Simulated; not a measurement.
# CaSi6, LDA with spin-orbit coupling: a self-consistent calculation at fixed positions

Program: an electronic-structure code (development build), plane waves with its own PAW datasets. The cell is a known structure type with other elements put in, at an estimated volume, with no exact symmetry. It was generated, and needn't be a real material.

## Input

Lengths are in Å, energies in eV and positions fractional. Keys for the starting density, mixing and convergence are left out.

```yaml
crystal:
  lattice:
    - [5.01065308, 0.02072457, 0.03425227]
    - [0.02072457, 4.94292041, 0.04999321]
    - [0.03425227, 0.04999321, 4.9722397]
  atoms:
    - { symbol: Ca, position: [0.511662, 0.499219, 0.484163] }
    - { symbol: Si, position: [0.039066, 0.000424, 0.301159] }
    - { symbol: Si, position: [0.978545, 0.998759, 0.712079] }
    - { symbol: Si, position: [0.332074, 0.987251, 0.991119] }
    - { symbol: Si, position: [0.729612, 0.983167, 0.039575] }
    - { symbol: Si, position: [0.985246, 0.278928, 0.993886] }
    - { symbol: Si, position: [0.018758, 0.72215, 0.03125] }
kpoints:
  mp_grid: { grid: [4, 4, 4], shift: [0.5, 0.5, 0.0] }
magnetization:
  noncollinear: true
  spin_orbit: true
scf:
  occupations: { method: gaussian, width: 0.2629 }
hamiltonian:
  pseudopotentials: { kind: paw_fr }
  xc: lda
basis:
  ecutwfc: 420
```

## Result

- Free energy: -5410.8455 eV per cell, -772.9779 eV per atom (its zero depends on the PAW datasets)
- Energy extrapolated to zero smearing: -5410.7764 eV per cell
- Valence electrons: 34
- k-points at the start of the run: 32
- Spin: spinor wavefunctions, with every site's spin moment under 0.01 μB

Electrons near each atom are the smooth valence density's integral over a sphere (radii in Å: Ca 1.40, Si 1.40). The spheres may overlap, only waves up to 11 Å⁻¹ are summed, and the values aren't ionic charges.

| Atom | Electrons |
|---|---|
| Ca 1 | 8.32 |
| Si 2 | 5.00 |
| Si 3 | 4.78 |
| Si 4 | 4.56 |
| Si 5 | 5.26 |
| Si 6 | 4.80 |
| Si 7 | 5.03 |

Long-wave Fourier components of the smooth valence density, as its integral over the cell times exp(-iG·r), in electrons:

| h k l | d, Å | Re | Im |
|---|---|---|---|
| 1 0 0 | 5.010 | 0.99 | 0.58 |
| 0 0 1 | 4.971 | 1.23 | -1.62 |
| 0 1 0 | 4.942 | 1.80 | 0.47 |
| 1 0 1 | 3.553 | 7.53 | 0.21 |
| 0 1 1 | 3.541 | 8.56 | 0.70 |
| 1 1 0 | 3.533 | 8.28 | -0.45 |
| 1 0 -1 | 3.505 | 7.70 | -0.66 |
| 1 -1 0 | 3.504 | 7.62 | -0.36 |
| 0 1 -1 | 3.470 | 7.58 | -0.05 |
| 1 1 1 | 2.913 | -6.36 | -0.01 |
| 1 -1 -1 | 2.870 | -6.37 | 1.15 |
| 1 -1 1 | 2.858 | -7.03 | 0.12 |
| 1 1 -1 | 2.848 | -6.41 | 0.95 |
| 2 0 0 | 2.505 | 6.37 | -0.46 |

This state isn't known to be the ground state.
